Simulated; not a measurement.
# VO, r2SCAN +U: a self-consistent calculation at fixed positions

Program: an electronic-structure code (development build), plane waves with its own PAW datasets. The cell is a known structure type with other elements put in, at an estimated volume. It was generated, and needn't be a real material.

## Input

Lengths are in Å, energies in eV and positions fractional. Keys for the starting density, mixing and convergence are left out.

```yaml
crystal:
  lattice:
    - [0.0, 2.22244756, 2.22244756]
    - [2.22244756, 0.0, 2.22244756]
    - [2.22244756, 2.22244756, 0.0]
  atoms:
    - { symbol: V, position: [0.0, 0.0, 0.0], spin: 3.0 }
    - { symbol: O, position: [0.5, 0.5, 0.5] }
kpoints:
  mp_grid: { grid: [7, 7, 7], shift: [0.0, 0.0, 0.0] }
magnetization:
  spin_polarized: true
scf:
  occupations: { method: gaussian, width: 0.0363 }
hamiltonian:
  pseudopotentials: { kind: paw }
  xc: r2scan
  hubbard:
    projectors: all-electron-ortho-atomic
    sites: [{ species: V, l: d, u_eff: 2.51 }]
basis:
  ecutwfc: 500
```

## Result

- Free energy: -3486.3314 eV per cell, -1743.1657 eV per atom (its zero depends on the PAW datasets)
- Energy extrapolated to zero smearing: -3486.3314 eV per cell
- Valence electrons: 19
- k-points at the start of the run: 20
- Spin: collinear
- Total spin moment of the cell: about 3.0 μB

Electrons near each atom are the smooth valence density's integral over a sphere (radii in Å: V 1.40, O 0.95). The spheres may overlap, only waves up to 11 Å⁻¹ are summed, and the values aren't ionic charges. The spin moments are the program's own, from other spheres that don't overlap.

| Atom | Electrons | Spin moment, μB |
|---|---|---|
| V 1 | 12.10 | 2.37 |
| O 2 | 5.76 | 0.07 |

Eigenvalues of the Hubbard occupation matrices (spin up; spin down):

- V 1 3d: 0.12 0.12 1.00 1.00 1.00; 0.04 0.04 0.04 0.11 0.11

Long-wave Fourier components of the smooth valence density, as its integral over the cell times exp(-iG·r), in electrons:

| h k l | d, Å | Re | Im |
|---|---|---|---|
| 0 0 1 | 2.566 | 3.44 | 0.00 |
| 0 1 0 | 2.566 | 3.44 | 0.00 |
| 1 0 0 | 2.566 | 3.44 | 0.00 |
| 1 1 1 | 2.566 | 3.44 | 0.00 |
| 0 1 1 | 2.222 | 10.0 | 0.00 |
| 1 0 1 | 2.222 | 10.0 | 0.00 |
| 1 1 0 | 2.222 | 10.0 | 0.00 |
| 0 1 -1 | 1.571 | 6.15 | 0.00 |
| 1 0 -1 | 1.571 | 6.15 | 0.00 |
| 1 1 2 | 1.571 | 6.15 | 0.00 |
| 1 -1 0 | 1.571 | 6.15 | 0.00 |
| 1 2 1 | 1.571 | 6.15 | 0.00 |
| 2 1 1 | 1.571 | 6.15 | 0.00 |
| 1 1 -1 | 1.340 | 1.66 | 0.00 |

This state isn't known to be the ground state.
